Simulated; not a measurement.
# F4Hf2Rb2, HSE06: a self-consistent calculation at fixed positions

Program: an electronic-structure code (development build), plane waves with its own PAW datasets. The cell is a known structure type with other elements put in, at an estimated volume. It was generated, and needn't be a real material.

## Input

Lengths are in Å, energies in eV and positions fractional. Keys for the starting density, mixing and convergence are left out.

```yaml
crystal:
  lattice:
    - [3.314807, 0.0, 0.0]
    - [-1.657404, 2.870709, 0.0]
    - [0.0, 0.0, 13.03695]
  atoms:
    - { symbol: F, position: [0.3333, 0.6667, 0.0837] }
    - { symbol: F, position: [0.6666, 0.3333, 0.5837] }
    - { symbol: F, position: [0.3333, 0.6667, 0.4163] }
    - { symbol: F, position: [0.6667, 0.3334, 0.9163] }
    - { symbol: Hf, position: [0.0, 0.0, 0.0] }
    - { symbol: Hf, position: [0.0, 0.0, 0.5] }
    - { symbol: Rb, position: [0.6667, 0.3333, 0.25] }
    - { symbol: Rb, position: [0.3334, 0.6667, 0.75] }
kpoints:
  mp_grid: { grid: [4, 4, 1], shift: [0, 0, 0] }
magnetization:
  spin_polarized: false
scf:
  occupations: { method: fermi_dirac }
hamiltonian:
  pseudopotentials: { kind: paw }
  xc: hse06
basis:
  ecutwfc: 420
```

## Result

The hybrid ran on the mesh above. Its free energy and density were then corrected to a 6×6×2 mesh, by adding the change that a PBE run showed between the two meshes.

- Free energy: -41213.2845 eV per cell, -5151.6606 eV per atom (its zero depends on the PAW datasets)
- Valence electrons: 98
- k-points at the start of the run: 10
- Spin: not polarised

Electrons near each atom are the smooth valence density's integral over a sphere (radii in Å: F 0.96, Hf 1.40, Rb 1.40). The spheres may overlap, only waves up to 11 Å⁻¹ are summed, and the values aren't ionic charges.

| Atom | Electrons |
|---|---|
| F 1 | 6.82 |
| F 2 | 6.81 |
| F 3 | 6.81 |
| F 4 | 6.82 |
| Hf 5 | 24.24 |
| Hf 6 | 24.24 |
| Rb 7 | 7.58 |
| Rb 8 | 7.58 |

Long-wave Fourier components of the smooth valence density, as its integral over the cell times exp(-iG·r), in electrons:

| h k l | d, Å | Re | Im |
|---|---|---|---|
| 0 0 2 | 6.519 | 45.4 | 0.00 |
| 0 0 4 | 3.259 | 33.9 | 0.00 |
| 0 1 0 | 2.871 | 19.5 | 0.00 |
| 1 -1 0 | 2.871 | 19.5 | 0.00 |
| 1 0 0 | 2.871 | 19.5 | 0.00 |
| 0 1 1 | 2.804 | 2.53 | 0.00 |
| 0 1 -1 | 2.804 | -2.54 | 0.00 |
| 1 -1 1 | 2.804 | 2.54 | 0.00 |
| 1 -1 -1 | 2.804 | -2.54 | 0.00 |
| 1 0 1 | 2.804 | -2.53 | 0.00 |
| 1 0 -1 | 2.804 | 2.54 | 0.00 |
| 0 1 2 | 2.627 | 30.1 | 0.00 |
| 0 1 -2 | 2.627 | 30.1 | 0.00 |
| 1 -1 2 | 2.627 | 30.1 | 0.00 |

This state isn't known to be the ground state.
